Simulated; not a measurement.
# TaSe2Pb, r2SCAN: a self-consistent calculation at fixed positions

Program: an electronic-structure code (development build), plane waves with its own PAW datasets. The cell is strained, with displaced atoms. It was generated, and needn't be a real material.

## Input

Lengths are in Å, energies in eV and positions fractional. Keys for the starting density, mixing and convergence are left out.

```yaml
crystal:
  lattice:
    - [3.349787, -0.023212, 0.018312]
    - [-1.694996, 3.08057, 0.010181]
    - [0.049772, 0.060689, 9.146541]
  atoms:
    - { symbol: Ta, position: [0.331612, 0.676277, 0.497061] }
    - { symbol: Se, position: [0.983274, 0.021728, 0.30324] }
    - { symbol: Se, position: [0.951842, 0.992313, 0.694405] }
    - { symbol: Pb, position: [0.954585, 0.964255, 0.004242] }
kpoints:
  mp_grid: { grid: [6, 6, 2], shift: [0.5, 0.0, 0.5] }
magnetization:
  spin_polarized: false
scf:
  occupations: { method: fermi_dirac }
  lower_state_search: "off"
hamiltonian:
  pseudopotentials: { kind: paw }
  xc: r2scan
basis:
  ecutwfc: 500
```

## Result

- Free energy: -32823.9104 eV per cell, -8205.9776 eV per atom (its zero depends on the PAW datasets)
- Energy extrapolated to zero smearing: -32823.8858 eV per cell
- Valence electrons: 59
- k-points at the start of the run: 36
- Spin: not polarised

Electrons near each atom are the smooth valence density's integral over a sphere (radii in Å: Ta 1.40, Se 1.40, Pb 1.40). The spheres may overlap, only waves up to 11 Å⁻¹ are summed, and the values aren't ionic charges.

| Atom | Electrons |
|---|---|
| Ta 1 | 11.06 |
| Se 2 | 15.23 |
| Se 3 | 15.18 |
| Pb 4 | 12.00 |

Long-wave Fourier components of the smooth valence density, as the integral over the cell of the density times exp(-iG·r), in electrons:

| h k l | d, Å | Re | Im |
|---|---|---|---|
| 0 0 1 | 9.146 | -9.28 | -0.63 |
| 0 0 2 | 4.573 | -1.03 | -0.51 |
| 0 1 0 | 3.069 | 26.4 | 6.71 |
| 0 0 3 | 3.049 | 19.9 | -0.55 |
| 1 -1 0 | 2.957 | 24.7 | 11.0 |
| 1 0 0 | 2.923 | 24.7 | 0.89 |
| 0 1 1 | 2.921 | 1.03 | -3.82 |
| 0 1 -1 | 2.898 | 4.40 | -3.56 |
| 1 -1 1 | 2.816 | 3.53 | -6.45 |
| 1 -1 -1 | 2.811 | 3.52 | -6.03 |
| 1 0 1 | 2.797 | 0.86 | 5.10 |
| 1 0 -1 | 2.772 | 4.64 | 6.15 |
| 0 1 2 | 2.563 | -10.3 | 6.07 |
| 0 1 -2 | 2.533 | -12.2 | 7.33 |

This state isn't known to be the ground state.
